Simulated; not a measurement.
# TaCuN2, CAM-B3LYP: a self-consistent calculation at fixed positions

Program: an electronic-structure code (development build), plane waves with its own PAW datasets. The cell is strained, with displaced atoms. It was generated, and needn't be a real material.

## Input

Lengths are in Å, energies in eV and positions fractional. Keys for the starting density, mixing and convergence are left out.

```yaml
crystal:
  lattice:
    - [3.254194, 0.10345, 0.059145]
    - [-1.537507, 2.629121, -0.045345]
    - [0.049901, -1.820985, 5.867379]
  atoms:
    - { symbol: Ta, position: [0.51053, 0.000655, 0.504994] }
    - { symbol: Cu, position: [0.988598, 0.983904, 0.995788] }
    - { symbol: "N", position: [0.129348, 0.245632, 0.355692] }
    - { symbol: "N", position: [0.875519, 0.735643, 0.639127] }
kpoints:
  mp_grid: { grid: [4, 5, 2], shift: [0, 0, 0] }
magnetization:
  spin_polarized: false
scf:
  occupations: { method: cold, width: 0.0223 }
hamiltonian:
  pseudopotentials: { kind: paw }
  xc: cam_b3lyp
basis:
  ecutwfc: 420
```

## Result

The hybrid ran on the mesh above. Its free energy and density were then corrected to a 6×7×3 mesh, by adding the change that a BLYP run showed between the two meshes.

- Free energy: -17364.1534 eV per cell, -4341.0383 eV per atom (its zero depends on the PAW datasets)
- Valence electrons: 42
- k-points at the start of the run: 22
- Spin: not polarised

Electrons near each atom are the smooth valence density's integral over a sphere (radii in Å: Ta 1.40, Cu 1.40, N 1.02). The spheres may overlap, only waves up to 11 Å⁻¹ are summed, and the values aren't ionic charges.

| Atom | Electrons |
|---|---|
| Ta 1 | 12.00 |
| Cu 2 | 18.36 |
| N 3 | 5.22 |
| N 4 | 5.30 |

Long-wave Fourier components of the smooth valence density, as its integral over the cell times exp(-iG·r), in electrons:

| h k l | d, Å | Re | Im |
|---|---|---|---|
| 0 0 1 | 5.854 | 1.27 | 0.67 |
| 0 0 2 | 2.927 | 19.2 | 0.32 |
| 1 0 0 | 2.835 | 13.0 | 1.35 |
| 1 0 -1 | 2.699 | 20.3 | 0.39 |
| 1 -1 0 | 2.653 | 12.7 | -0.40 |
| 0 1 -1 | 2.651 | 13.3 | 1.10 |
| 1 -1 1 | 2.608 | 19.7 | -0.57 |
| 0 1 0 | 2.551 | 18.4 | 1.34 |
| 1 0 1 | 2.425 | 12.1 | 0.81 |
| 0 1 -2 | 2.299 | 11.9 | 0.72 |
| 1 -1 -1 | 2.261 | 11.7 | -0.38 |
| 1 0 -2 | 2.190 | 3.81 | 0.44 |
| 1 -1 2 | 2.180 | 3.94 | 0.98 |
| 0 1 1 | 2.115 | 4.52 | 1.39 |

This state isn't known to be the ground state.
